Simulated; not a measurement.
# Se4Ho2Li2, PBE: a self-consistent calculation at fixed positions

Program: an electronic-structure code (development build), plane waves with its own PAW datasets. The cell is a known structure type with other elements put in, at an estimated volume. It was generated, and needn't be a real material.

## Input

Lengths are in Å, energies in eV and positions fractional. Keys for the starting density, mixing and convergence are left out.

```yaml
crystal:
  lattice:
    - [1.73665729, 3.00797642, 0.0]
    - [-1.73665729, 3.00797642, 0.0]
    - [0.0, 0.0, 14.98292185]
  atoms:
    - { symbol: Se, position: [0.3333, 0.3334, 0.142], spin: 0.0 }
    - { symbol: Se, position: [0.6666, 0.6667, 0.642], spin: 0.0 }
    - { symbol: Se, position: [0.3333, 0.3334, 0.358], spin: 0.0 }
    - { symbol: Se, position: [0.6667, 0.6667, 0.858], spin: 0.0 }
    - { symbol: Ho, position: [0.0, 0.0, 0.25], spin: 4.0 }
    - { symbol: Ho, position: [0.0, 0.0, 0.75], spin: -4.0 }
    - { symbol: Li, position: [0.0, 0.0, 0.0], spin: 0.0 }
    - { symbol: Li, position: [0.0, 0.0, 0.5], spin: 0.0 }
kpoints:
  mp_grid: { grid: [6, 6, 2], shift: [0.0, 0.0, 0.0] }
magnetization:
  spin_polarized: true
scf:
  occupations: { method: fermi_dirac }
hamiltonian:
  pseudopotentials: { kind: paw }
  xc: pbe
basis:
  ecutwfc: 420
```

## Result

- Free energy: -44931.7298 eV per cell, -5616.4662 eV per atom (its zero depends on the PAW datasets)
- Energy extrapolated to zero smearing: -44931.6931 eV per cell
- Valence electrons: 112
- k-points at the start of the run: 40 (the crystal's symmetry wasn't imposed)
- Spin: collinear
- Total spin moment of the cell: about 0.0 μB

Electrons near each atom are the smooth valence density's integral over a sphere (radii in Å: Se 1.40, Ho 1.40, Li 1.40). The spheres may overlap, only waves up to 11 Å⁻¹ are summed, and the values aren't ionic charges. The spin moments are the program's own, from other spheres that don't overlap.

| Atom | Electrons | Spin moment, μB |
|---|---|---|
| Se 1 | 15.35 | 0.04 |
| Se 2 | 15.34 | -0.05 |
| Se 3 | 15.34 | 0.05 |
| Se 4 | 15.35 | -0.04 |
| Ho 5 | 19.45 | 3.79 |
| Ho 6 | 19.45 | -3.79 |
| Li 7 | 2.37 | 0.00 |
| Li 8 | 2.37 | 0.00 |

Long-wave Fourier components of the smooth valence density, as its integral over the cell times exp(-iG·r), in electrons:

| h k l | d, Å | Re | Im |
|---|---|---|---|
| 0 0 2 | 7.492 | -45.9 | 0.00 |
| 0 0 4 | 3.746 | -10.5 | 0.00 |
| 1 0 0 | 3.008 | 8.79 | 0.00 |
| 0 1 0 | 3.008 | 8.78 | 0.01 |
| 1 1 0 | 3.008 | 8.79 | 0.00 |
| 1 0 1 | 2.949 | -29.3 | 0.00 |
| 1 0 -1 | 2.949 | 29.3 | 0.01 |
| 0 1 1 | 2.949 | -29.3 | 0.01 |
| 0 1 -1 | 2.949 | 29.3 | -0.01 |
| 1 1 1 | 2.949 | 29.3 | 0.00 |
| 1 1 -1 | 2.949 | -29.3 | 0.01 |
| 0 1 2 | 2.791 | -17.7 | 0.00 |
| 0 1 -2 | 2.791 | -17.8 | 0.00 |
| 1 0 2 | 2.791 | -17.7 | 0.01 |

This state isn't known to be the ground state. An open f shell has many self-consistent states, and a run often ends in a higher one.
